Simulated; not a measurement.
# CSc, r2SCAN: a self-consistent calculation at fixed positions

Program: an electronic-structure code (development build), plane waves with its own PAW datasets. The cell is a known structure type with other elements put in, at an estimated volume. It was generated, and needn't be a real material.

## Input

Lengths are in Å, energies in eV and positions fractional. Keys for the starting density, mixing and convergence are left out.

```yaml
crystal:
  lattice:
    - [0.0, 2.371506, 2.371506]
    - [2.371506, 0.0, 2.371506]
    - [2.371506, 2.371506, 0.0]
  atoms:
    - { symbol: C, position: [0.5, 0.5, 0.5] }
    - { symbol: Sc, position: [0.0, 0.0, 0.0] }
kpoints:
  mp_grid: { grid: [7, 7, 7], shift: [0.0, 0.0, 0.0] }
magnetization:
  spin_polarized: false
scf:
  occupations: { method: fermi_dirac }
  lower_state_search: "off"
hamiltonian:
  pseudopotentials: { kind: paw }
  xc: r2scan
basis:
  ecutwfc: 500
```

## Result

- Free energy: -2392.7996 eV per cell, -1196.3998 eV per atom (its zero depends on the PAW datasets)
- Energy extrapolated to zero smearing: -2392.7811 eV per cell
- Valence electrons: 15
- k-points at the start of the run: 20
- Spin: not polarised

Electrons near each atom are the smooth valence density's integral over a sphere (radii in Å: C 1.06, Sc 1.40). The spheres may overlap, only waves up to 11 Å⁻¹ are summed, and the values aren't ionic charges.

| Atom | Electrons |
|---|---|
| C 1 | 3.62 |
| Sc 2 | 9.74 |

Long-wave Fourier components of the smooth valence density, as its integral over the cell times exp(-iG·r), in electrons:

| h k l | d, Å | Re | Im |
|---|---|---|---|
| 0 1 0 | 2.738 | 3.68 | 0.00 |
| 1 0 0 | 2.738 | 3.68 | 0.00 |
| 1 1 1 | 2.738 | 3.68 | 0.00 |
| 0 0 1 | 2.738 | 3.68 | 0.00 |
| 0 1 1 | 2.372 | 6.73 | 0.00 |
| 1 0 1 | 2.372 | 6.73 | 0.00 |
| 1 1 0 | 2.372 | 6.73 | 0.00 |
| 1 -1 0 | 1.677 | 3.67 | 0.00 |
| 1 2 1 | 1.677 | 3.67 | 0.00 |
| 2 1 1 | 1.677 | 3.67 | 0.00 |
| 0 1 -1 | 1.677 | 3.67 | 0.00 |
| 1 0 -1 | 1.677 | 3.67 | 0.00 |
| 1 1 2 | 1.677 | 3.67 | 0.00 |
| 1 -1 1 | 1.430 | 1.82 | 0.00 |

This state isn't known to be the ground state.
